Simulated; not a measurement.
# ClRb2Br6, r2SCAN: a self-consistent calculation at fixed positions

Program: an electronic-structure code (development build), plane waves with its own PAW datasets. The cell is a slab in vacuum. It was generated, and needn't be a real material.

## Input

Lengths are in Å, energies in eV and positions fractional. Keys for the starting density, mixing and convergence are left out.

```yaml
crystal:
  lattice:
    - [7.220186, 0.0, 0.0]
    - [-3.821103, -6.518628, 0.0]
    - [0.0, 0.0, 18.400402]
  atoms:
    - { symbol: Cl, position: [0.167123, 0.791148, 0.183665] }
    - { symbol: Rb, position: [0.488262, 0.460695, 0.260438] }
    - { symbol: Rb, position: [0.831571, 0.143223, 0.074049] }
    - { symbol: Br, position: [0.831187, 0.667415, 0.10539] }
    - { symbol: Br, position: [0.331641, 0.668852, 0.07411] }
    - { symbol: Br, position: [0.470146, 0.944834, 0.25672] }
    - { symbol: Br, position: [0.980691, 0.946314, 0.249227] }
    - { symbol: Br, position: [0.001627, 0.50071, 0.257279] }
    - { symbol: Br, position: [0.338657, 0.161259, 0.090862] }
kpoints:
  mp_grid: { grid: [3, 3, 1], shift: [0.0, 0.5, 0.0] }
magnetization:
  spin_polarized: false
scf:
  occupations: { method: gaussian, width: 0.0152 }
  lower_state_search: "off"
hamiltonian:
  pseudopotentials: { kind: paw }
  xc: r2scan
basis:
  ecutwfc: 500
```

## Result

- Free energy: -24400.7643 eV per cell, -2711.1960 eV per atom (its zero depends on the PAW datasets)
- Energy extrapolated to zero smearing: -24400.7635 eV per cell
- Valence electrons: 67
- k-points at the start of the run: 5
- Spin: not polarised

Electrons near each atom are the smooth valence density's integral over a sphere (radii in Å: Cl 1.28, Rb 1.40, Br 1.40). The spheres may overlap, only waves up to 11 Å⁻¹ are summed, and the values aren't ionic charges.

| Atom | Electrons |
|---|---|
| Cl 1 | 6.14 |
| Rb 2 | 7.44 |
| Rb 3 | 7.43 |
| Br 4 | 5.98 |
| Br 5 | 5.96 |
| Br 6 | 6.04 |
| Br 7 | 6.02 |
| Br 8 | 6.04 |
| Br 9 | 5.96 |

Long-wave Fourier components of the smooth valence density, as its integral over the cell times exp(-iG·r), in electrons:

| h k l | d, Å | Re | Im |
|---|---|---|---|
| 0 0 1 | 18.400 | 26.8 | -50.4 |
| 0 0 2 | 9.200 | -18.5 | -26.4 |
| 0 1 0 | 6.519 | 1.56 | 7.45 |
| 1 -1 0 | 6.402 | -2.99 | -4.30 |
| 1 0 0 | 6.229 | 1.99 | -4.78 |
| 0 1 1 | 6.144 | 10.1 | 1.37 |
| 0 1 -1 | 6.144 | -4.55 | 1.84 |
| 0 0 3 | 6.133 | -3.55 | 2.11 |
| 1 -1 1 | 6.047 | -7.91 | 2.11 |
| 1 -1 -1 | 6.047 | 3.66 | -1.36 |
| 1 0 1 | 5.900 | -2.73 | -2.80 |
| 1 0 -1 | 5.900 | 6.14 | 0.58 |
| 0 1 2 | 5.319 | 5.87 | -9.60 |
| 0 1 -2 | 5.319 | -1.48 | -3.31 |

This state isn't known to be the ground state.
